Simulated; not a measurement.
# Si8Co6Sc2, a composed functional: a self-consistent calculation at fixed positions

Program: an electronic-structure code (development build), plane waves with its own PAW datasets. The cell is a known structure type with other elements put in, at an estimated volume. It was generated, and needn't be a real material.

## Input

Lengths are in Å, energies in eV and positions fractional. Keys for the starting density, mixing and convergence are left out.

```yaml
crystal:
  lattice:
    - [3.228342, 0.0, 0.0]
    - [1.614171, -6.454386, 0.0]
    - [0.0, 0.0, -10.744361]
  atoms:
    - { symbol: Si, position: [0.646, 0.708, 0.75] }
    - { symbol: Si, position: [0.354, 0.292, 0.25] }
    - { symbol: Co, position: [0.2014, 0.5972, 0.3918] }
    - { symbol: Co, position: [0.7986, 0.4028, 0.8918] }
    - { symbol: Co, position: [0.7986, 0.4028, 0.6082] }
    - { symbol: Co, position: [0.2014, 0.5972, 0.1082] }
    - { symbol: Si, position: [0.368, 0.264, 0.75] }
    - { symbol: Si, position: [0.632, 0.736, 0.25] }
    - { symbol: Sc, position: [0.5, 0.0, 0.0] }
    - { symbol: Sc, position: [0.5, 0.0, 0.5] }
    - { symbol: Si, position: [0.153, 0.694, 0.892] }
    - { symbol: Si, position: [0.847, 0.306, 0.392] }
    - { symbol: Si, position: [0.847, 0.306, 0.108] }
    - { symbol: Si, position: [0.153, 0.694, 0.608] }
    - { symbol: Co, position: [0.0106, 0.9788, 0.75] }
    - { symbol: Co, position: [0.9894, 0.0212, 0.25] }
kpoints:
  mp_grid: { grid: [6, 3, 2], shift: [0.5, 0.5, 0.5] }
magnetization:
  spin_polarized: false
scf:
  occupations: { method: fermi_dirac }
  lower_state_search: "off"
hamiltonian:
  pseudopotentials: { kind: paw }
  xc: { exchange: pbe, correlation: vwn5 }
basis:
  ecutwfc: 420
```

## Result

- Free energy: -40451.7385 eV per cell, -2528.2337 eV per atom (its zero depends on the PAW datasets)
- Energy extrapolated to zero smearing: -40451.4996 eV per cell
- Valence electrons: 156
- k-points at the start of the run: 9
- Spin: not polarised

Electrons near each atom are the smooth valence density's integral over a sphere (radii in Å: Si 1.40, Co 1.39, Sc 1.40). The spheres may overlap, only waves up to 11 Å⁻¹ are summed, and the values aren't ionic charges.

| Atom | Electrons |
|---|---|
| Si 1 | 4.39 |
| Si 2 | 4.39 |
| Co 3 | 16.87 |
| Co 4 | 16.87 |
| Co 5 | 16.87 |
| Co 6 | 16.87 |
| Si 7 | 3.54 |
| Si 8 | 3.54 |
| Sc 9 | 9.55 |
| Sc 10 | 9.55 |
| Si 11 | 3.95 |
| Si 12 | 3.95 |
| Si 13 | 3.95 |
| Si 14 | 3.95 |
| Co 15 | 17.01 |
| Co 16 | 17.01 |

Long-wave Fourier components of the smooth valence density, as its integral over the cell times exp(-iG·r), in electrons:

| h k l | d, Å | Re | Im |
|---|---|---|---|
| 0 1 0 | 6.454 | -7.84 | 0.00 |
| 0 1 1 | 5.533 | 11.8 | 0.00 |
| 0 1 -1 | 5.533 | -11.8 | 0.00 |
| 0 0 2 | 5.372 | -8.52 | 0.00 |
| 0 1 2 | 4.129 | -21.8 | 0.00 |
| 0 1 -2 | 4.129 | -21.8 | 0.00 |
| 0 2 0 | 3.227 | 47.6 | 0.00 |
| 1 0 0 | 3.132 | 28.2 | 0.00 |
| 1 1 0 | 3.132 | 28.2 | 0.00 |
| 0 1 3 | 3.132 | 25.8 | 0.00 |
| 0 1 -3 | 3.132 | -25.8 | 0.00 |
| 0 2 1 | 3.091 | -34.5 | 0.00 |
| 0 2 -1 | 3.091 | 34.5 | 0.00 |
| 1 0 1 | 3.007 | -26.6 | 0.00 |

This state isn't known to be the ground state.
